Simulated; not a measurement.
# CaMgC2O6, a composed functional: a self-consistent calculation at fixed positions

Program: an electronic-structure code (development build), plane waves with its own PAW datasets. The cell is strained, with displaced atoms. It was generated, and needn't be a real material.

## Input

Lengths are in Å, energies in eV and positions fractional. Keys for the starting density, mixing and convergence are left out.

```yaml
crystal:
  lattice:
    - [4.849323, 0.013914, -0.011664]
    - [-2.412611, 4.197176, -0.000233]
    - [-2.433587, 1.386646, 5.380472]
  atoms:
    - { symbol: Ca, position: [0.00832, 0.003964, 0.000991] }
    - { symbol: Mg, position: [0.49288, 0.504799, 0.494297] }
    - { symbol: C, position: [0.235654, 0.757997, 0.730241] }
    - { symbol: C, position: [0.758706, 0.245346, 0.278154] }
    - { symbol: O, position: [0.509985, 0.730184, 0.737625] }
    - { symbol: O, position: [0.279226, 0.040509, 0.73541] }
    - { symbol: O, position: [0.961317, 0.508782, 0.732769] }
    - { symbol: O, position: [0.522019, 0.272162, 0.272677] }
    - { symbol: O, position: [0.727389, 0.966152, 0.262758] }
    - { symbol: O, position: [0.05229, 0.501141, 0.268547] }
kpoints:
  mp_grid: { grid: [5, 5, 4], shift: [0.0, 0.5, 0.0] }
magnetization:
  spin_polarized: false
scf:
  occupations: { method: fermi_dirac }
  lower_state_search: "off"
hamiltonian:
  pseudopotentials: { kind: paw }
  xc: { exchange: { rpbe: 0.59, b88: 0.41 }, correlation: lyp }
basis:
  ecutwfc: 420
```

## Result

- Free energy: -7678.7597 eV per cell, -767.8760 eV per atom (its zero depends on the PAW datasets)
- Energy extrapolated to zero smearing: -7678.7597 eV per cell
- Valence electrons: 64
- k-points at the start of the run: 51
- Spin: not polarised

Electrons near each atom are the smooth valence density's integral over a sphere (radii in Å: Ca 1.40, Mg 1.40, C 1.06, O 0.95). The spheres may overlap, only waves up to 11 Å⁻¹ are summed, and the values aren't ionic charges.

| Atom | Electrons |
|---|---|
| Ca 1 | 8.50 |
| Mg 2 | 9.42 |
| C 3 | 5.64 |
| C 4 | 5.95 |
| O 5 | 5.87 |
| O 6 | 5.99 |
| O 7 | 6.00 |
| O 8 | 6.12 |
| O 9 | 5.96 |
| O 10 | 5.93 |

Long-wave Fourier components of the smooth valence density, as the integral over the cell of the density times exp(-iG·r), in electrons:

| h k l | d, Å | Re | Im |
|---|---|---|---|
| 0 0 1 | 5.377 | -5.04 | -0.29 |
| 0 1 0 | 4.071 | -2.42 | 0.24 |
| 1 0 0 | 4.069 | -2.67 | -0.04 |
| 1 -1 -1 | 4.058 | -3.08 | -1.04 |
| 1 0 -1 | 3.741 | 2.16 | -0.24 |
| 0 1 1 | 3.724 | 2.09 | 0.34 |
| 1 -1 0 | 3.714 | 1.51 | 0.35 |
| 0 1 -1 | 2.914 | 23.5 | -0.26 |
| 1 -1 -2 | 2.909 | 23.1 | 0.27 |
| 1 0 1 | 2.904 | 22.8 | 0.06 |
| 0 0 2 | 2.688 | -16.1 | 1.12 |
| 1 0 -2 | 2.568 | 1.54 | -0.05 |
| 0 1 2 | 2.556 | 1.70 | -0.92 |
| 1 -1 1 | 2.553 | 2.39 | 0.12 |

This state isn't known to be the ground state.
